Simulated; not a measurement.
# Pt4Rb6, PBEsol: a self-consistent calculation at fixed positions

Program: an electronic-structure code (development build), plane waves with its own PAW datasets. The cell is a known structure type with other elements put in, at an estimated volume. It was generated, and needn't be a real material.

## Input

Lengths are in Å, energies in eV and positions fractional. Keys for the starting density, mixing and convergence are left out.

```yaml
crystal:
  lattice:
    - [4.721441, 4.835143, 0.0]
    - [4.721441, -4.835143, 0.0]
    - [2.493884, 0.0, -9.172684]
  atoms:
    - { symbol: Pt, position: [0.8777, 0.31344, 0.8396] }
    - { symbol: Pt, position: [0.68656, 0.1223, 0.6604] }
    - { symbol: Pt, position: [0.1223, 0.68656, 0.1604] }
    - { symbol: Pt, position: [0.31344, 0.8777, 0.3396] }
    - { symbol: Rb, position: [0.75921, 0.66429, 0.51484] }
    - { symbol: Rb, position: [0.33571, 0.24079, 0.98516] }
    - { symbol: Rb, position: [0.24079, 0.33571, 0.48516] }
    - { symbol: Rb, position: [0.66429, 0.75921, 0.01484] }
    - { symbol: Rb, position: [0.16063, 0.83937, 0.75] }
    - { symbol: Rb, position: [0.83937, 0.16063, 0.25] }
kpoints:
  mp_grid: { grid: [3, 3, 2], shift: [0.0, 0.0, 0.5] }
magnetization:
  spin_polarized: false
scf:
  occupations: { method: fermi_dirac }
  lower_state_search: "off"
hamiltonian:
  pseudopotentials: { kind: paw }
  xc: pbesol
basis:
  ecutwfc: 420
```

## Result

- Free energy: -68833.5923 eV per cell, -6883.3592 eV per atom (its zero depends on the PAW datasets)
- Energy extrapolated to zero smearing: -68833.5010 eV per cell
- Valence electrons: 126
- k-points at the start of the run: 6
- Spin: not polarised

Electrons near each atom are the smooth valence density's integral over a sphere (radii in Å: Pt 1.40, Rb 1.40). The spheres may overlap, only waves up to 11 Å⁻¹ are summed, and the values aren't ionic charges.

| Atom | Electrons |
|---|---|
| Pt 1 | 16.73 |
| Pt 2 | 16.73 |
| Pt 3 | 16.73 |
| Pt 4 | 16.73 |
| Rb 5 | 7.44 |
| Rb 6 | 7.44 |
| Rb 7 | 7.44 |
| Rb 8 | 7.44 |
| Rb 9 | 7.44 |
| Rb 10 | 7.44 |

Long-wave Fourier components of the smooth valence density, as its integral over the cell times exp(-iG·r), in electrons:

| h k l | d, Å | Re | Im |
|---|---|---|---|
| 0 1 0 | 6.632 | 12.0 | 0.00 |
| 1 0 0 | 6.632 | 12.0 | 0.00 |
| 0 1 1 | 5.940 | 21.0 | 0.00 |
| 1 0 1 | 5.940 | -21.0 | 0.00 |
| 0 1 -1 | 4.945 | -40.8 | 0.00 |
| 1 0 -1 | 4.945 | 40.8 | 0.00 |
| 1 -1 0 | 4.835 | -39.2 | 0.00 |
| 0 0 2 | 4.586 | -13.0 | 0.00 |
| 1 1 0 | 4.556 | 11.3 | 0.00 |
| 1 -1 1 | 4.277 | -6.77 | 0.00 |
| 1 -1 -1 | 4.277 | 6.77 | 0.00 |
| 0 1 2 | 4.162 | -5.55 | 0.00 |
| 1 0 2 | 4.162 | -5.55 | 0.00 |
| 1 1 2 | 3.763 | 5.21 | 0.00 |

This state isn't known to be the ground state.
